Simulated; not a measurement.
# Se2LaNa, PBE: a self-consistent calculation at fixed positions

Program: an electronic-structure code (development build), plane waves with its own PAW datasets. The cell is a known structure type with other elements put in, then strained and with its atoms displaced. It was generated, and needn't be a real material.

## Input

Lengths are in Å, energies in eV and positions fractional. Keys for the starting density, mixing and convergence are left out.

```yaml
crystal:
  lattice:
    - [4.195262, 0.053221, 0.024109]
    - [-2.05154, 3.689971, -0.021354]
    - [0.012271, -2.49687, 7.374124]
  atoms:
    - { symbol: Se, position: [0.227983, 0.485259, 0.735646] }
    - { symbol: Se, position: [0.74784, 0.503627, 0.295604] }
    - { symbol: La, position: [0.498317, 0.982864, 0.492983] }
    - { symbol: Na, position: [0.99851, 0.017723, 0.998504] }
kpoints:
  mp_grid: { grid: [5, 5, 3], shift: [0.5, 0.5, 0.0] }
magnetization:
  spin_polarized: false
scf:
  occupations: { method: fermi_dirac }
  lower_state_search: "off"
hamiltonian:
  pseudopotentials: { kind: paw }
  xc: pbe
basis:
  ecutwfc: 420
```

## Result

- Free energy: -18681.3628 eV per cell, -4670.3407 eV per atom (its zero depends on the PAW datasets)
- Energy extrapolated to zero smearing: -18681.3628 eV per cell
- Valence electrons: 52
- k-points at the start of the run: 38
- Spin: not polarised

Electrons near each atom are the smooth valence density's integral over a sphere (radii in Å: Se 1.40, La 1.40, Na 1.40). The spheres may overlap, only waves up to 11 Å⁻¹ are summed, and the values aren't ionic charges.

| Atom | Electrons |
|---|---|
| Se 1 | 15.09 |
| Se 2 | 15.20 |
| La 3 | 8.24 |
| Na 4 | 8.17 |

Long-wave Fourier components of the smooth valence density, as the integral over the cell of the density times exp(-iG·r), in electrons:

| h k l | d, Å | Re | Im |
|---|---|---|---|
| 0 0 1 | 7.367 | -6.23 | 0.29 |
| 0 0 2 | 3.684 | -9.99 | 5.12 |
| 0 1 -1 | 3.667 | 4.94 | -0.78 |
| 1 0 0 | 3.647 | 3.35 | 0.14 |
| 1 -1 0 | 3.559 | 1.80 | 1.34 |
| 0 1 0 | 3.516 | -12.0 | -1.08 |
| 1 0 -1 | 3.494 | -11.4 | -4.32 |
| 1 -1 1 | 3.448 | -11.5 | 1.98 |
| 0 1 -2 | 3.091 | 31.5 | 4.07 |
| 1 0 1 | 3.081 | 32.5 | -0.12 |
| 1 -1 -1 | 3.007 | 31.9 | 3.17 |
| 0 1 1 | 2.837 | 8.01 | -1.53 |
| 1 0 -2 | 2.823 | 9.16 | 1.97 |
| 1 -1 2 | 2.815 | 10.5 | -0.26 |

This state isn't known to be the ground state.
